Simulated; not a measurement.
# Se2, PBE: a self-consistent calculation at fixed positions

Program: an electronic-structure code (development build), plane waves with its own PAW datasets. The system is an isolated atom, molecule or cluster in a periodic box.

## Input

Lengths are in Å, energies in eV and positions fractional. Keys for the starting density, mixing and convergence are left out.

```yaml
crystal:
  lattice:
    - [6.112298, 0.0, 0.0]
    - [0.0, 8.727176, 0.0]
    - [0.0, 0.0, 8.489636]
  atoms:
    - { symbol: Se, position: [0.847796, 0.582494, 0.504124] }
    - { symbol: Se, position: [0.793831, 0.889674, 0.51451] }
kpoints:
  mp_grid: { grid: [1, 1, 1], shift: [0.0, 0.0, 0.0] }
magnetization:
  spin_polarized: false
scf:
  occupations: { method: fermi_dirac }
  lower_state_search: "off"
hamiltonian:
  pseudopotentials: { kind: paw }
  xc: pbe
basis:
  ecutwfc: 420
```

## Result

- Free energy: -10935.3115 eV per cell, -5467.6558 eV per atom (its zero depends on the PAW datasets)
- Energy extrapolated to zero smearing: -10935.1730 eV per cell
- Valence electrons: 32
- k-points at the start of the run: 1
- Spin: not polarised

Electrons near each atom are the smooth valence density's integral over a sphere (radii in Å: Se 1.40). The spheres may overlap, only waves up to 11 Å⁻¹ are summed, and the values aren't ionic charges.

| Atom | Electrons |
|---|---|
| Se 1 | 14.53 |
| Se 2 | 14.53 |

Long-wave Fourier components of the smooth valence density, as its integral over the cell times exp(-iG·r), in electrons:

| h k l | d, Å | Re | Im |
|---|---|---|---|
| 0 1 0 | 8.727 | -1.51 | 17.3 |
| 0 0 1 | 8.490 | -30.0 | 1.76 |
| 1 0 0 | 6.112 | 12.1 | 25.4 |
| 0 1 1 | 6.085 | 0.45 | -15.6 |
| 0 1 -1 | 6.085 | 2.49 | -16.9 |
| 1 1 0 | 5.006 | -17.9 | 6.67 |
| 1 -1 0 | 5.006 | 9.99 | -5.89 |
| 1 0 1 | 4.960 | -12.9 | -23.5 |
| 1 0 -1 | 4.960 | -9.99 | -24.6 |
| 0 2 0 | 4.364 | 8.92 | 1.58 |
| 1 1 1 | 4.312 | 16.0 | -7.08 |
| 1 1 -1 | 4.312 | 17.9 | -5.51 |
| 1 -1 1 | 4.312 | -9.76 | 6.55 |
| 1 -1 -1 | 4.312 | -9.12 | 4.67 |

This state isn't known to be the ground state.
